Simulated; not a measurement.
# Co3S2Na2, r2SCAN: a self-consistent calculation at fixed positions

Program: an electronic-structure code (development build), plane waves with its own PAW datasets. The cell is a known structure type with other elements put in, at an estimated volume. It was generated, and needn't be a real material.

## Input

Lengths are in Å, energies in eV and positions fractional. Keys for the starting density, mixing and convergence are left out.

```yaml
crystal:
  lattice:
    - [2.61939877, 4.53692796, 0.0]
    - [-2.61939877, 4.53692796, 0.0]
    - [0.0, -3.02461497, 4.27892892]
  atoms:
    - { symbol: Co, position: [0.0, 0.0, 0.5] }
    - { symbol: Co, position: [0.5, 0.0, 0.5] }
    - { symbol: Co, position: [0.0, 0.5, 0.5] }
    - { symbol: S, position: [0.283, 0.283, 0.849] }
    - { symbol: S, position: [0.717, 0.717, 0.151] }
    - { symbol: Na, position: [0.5, 0.5, 0.5] }
    - { symbol: Na, position: [0.0, 0.0, 0.0] }
kpoints:
  mp_grid: { grid: [4, 4, 4], shift: [0.0, 0.0, 0.0] }
magnetization:
  spin_polarized: true
scf:
  occupations: { method: gaussian, width: 0.1224 }
hamiltonian:
  pseudopotentials: { kind: paw }
  xc: r2scan
basis:
  ecutwfc: 500
```

## Result

- Free energy: -20183.7036 eV per cell, -2883.3862 eV per atom (its zero depends on the PAW datasets)
- Energy extrapolated to zero smearing: -20183.6914 eV per cell
- Valence electrons: 81
- k-points at the start of the run: 13
- Spin: collinear
- Total spin moment of the cell: about 4.7 μB

Electrons near each atom are the smooth valence density's integral over a sphere (radii in Å: Co 1.39, S 1.32, Na 1.40). The spheres may overlap, only waves up to 11 Å⁻¹ are summed, and the values aren't ionic charges. The spin moments are the program's own, from other spheres that don't overlap.

| Atom | Electrons | Spin moment, μB |
|---|---|---|
| Co 1 | 17.03 | 1.53 |
| Co 2 | 17.03 | 1.53 |
| Co 3 | 17.03 | 1.53 |
| S 4 | 5.76 | 0.06 |
| S 5 | 5.76 | 0.06 |
| Na 6 | 8.60 | -0.03 |
| Na 7 | 8.57 | -0.03 |

Long-wave Fourier components of the smooth valence density, as its integral over the cell times exp(-iG·r), in electrons:

| h k l | d, Å | Re | Im |
|---|---|---|---|
| 0 0 1 | 4.279 | -38.8 | 0.00 |
| 0 1 0 | 4.278 | 12.9 | 0.00 |
| 1 1 -1 | 4.278 | 12.9 | 0.00 |
| 1 0 0 | 4.278 | 12.9 | 0.00 |
| 0 1 -1 | 3.705 | -5.81 | 0.00 |
| 1 0 -1 | 3.705 | -5.81 | 0.00 |
| 1 1 0 | 3.705 | -5.81 | 0.00 |
| 0 1 1 | 2.620 | 3.46 | 0.00 |
| 1 0 1 | 2.620 | 3.46 | 0.00 |
| 1 1 -2 | 2.620 | 3.46 | 0.00 |
| 1 2 -1 | 2.619 | 4.89 | 0.00 |
| 1 -1 0 | 2.619 | 4.89 | 0.00 |
| 2 1 -1 | 2.619 | 4.89 | 0.00 |
| 0 1 -2 | 2.234 | 8.28 | 0.00 |

This state isn't known to be the ground state.
